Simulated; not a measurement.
# LaTe, r2SCAN: a self-consistent calculation at fixed positions

Program: an electronic-structure code (development build), plane waves with its own PAW datasets. The cell is a known structure type with other elements put in, at an estimated volume. It was generated, and needn't be a real material.

## Input

Lengths are in Å, energies in eV and positions fractional. Keys for the starting density, mixing and convergence are left out.

```yaml
crystal:
  lattice:
    - [0.0, 3.260714, 3.260714]
    - [3.260714, 0.0, 3.260714]
    - [3.260714, 3.260714, 0.0]
  atoms:
    - { symbol: La, position: [0.5, 0.5, 0.5] }
    - { symbol: Te, position: [0.0, 0.0, 0.0] }
kpoints:
  mp_grid: { grid: [5, 5, 5], shift: [0.0, 0.0, 0.0] }
magnetization:
  spin_polarized: false
scf:
  occupations: { method: tetrahedron }
  lower_state_search: "off"
hamiltonian:
  pseudopotentials: { kind: paw }
  xc: r2scan
basis:
  ecutwfc: 500
```

## Result

- Free energy: -13263.1920 eV per cell, -6631.5960 eV per atom (its zero depends on the PAW datasets)
- Valence electrons: 27
- k-points at the start of the run: 10
- Spin: not polarised

Electrons near each atom are the smooth valence density's integral over a sphere (radii in Å: La 1.40, Te 1.40). The spheres may overlap, only waves up to 11 Å⁻¹ are summed, and the values aren't ionic charges.

| Atom | Electrons |
|---|---|
| La 1 | 8.16 |
| Te 2 | 14.28 |

Long-wave Fourier components of the smooth valence density, as its integral over the cell times exp(-iG·r), in electrons:

| h k l | d, Å | Re | Im |
|---|---|---|---|
| 0 0 1 | 3.765 | 5.74 | 0.00 |
| 0 1 0 | 3.765 | 5.74 | 0.00 |
| 1 0 0 | 3.765 | 5.74 | 0.00 |
| 1 1 1 | 3.765 | 5.74 | 0.00 |
| 0 1 1 | 3.261 | 14.6 | 0.00 |
| 1 0 1 | 3.261 | 14.6 | 0.00 |
| 1 1 0 | 3.261 | 14.6 | 0.00 |
| 0 1 -1 | 2.306 | 9.40 | 0.00 |
| 1 0 -1 | 2.306 | 9.40 | 0.00 |
| 1 1 2 | 2.306 | 9.40 | 0.00 |
| 1 2 1 | 2.306 | 9.40 | 0.00 |
| 1 -1 0 | 2.306 | 9.40 | 0.00 |
| 2 1 1 | 2.306 | 9.40 | 0.00 |
| 0 1 2 | 1.966 | 4.43 | 0.00 |

This state isn't known to be the ground state.
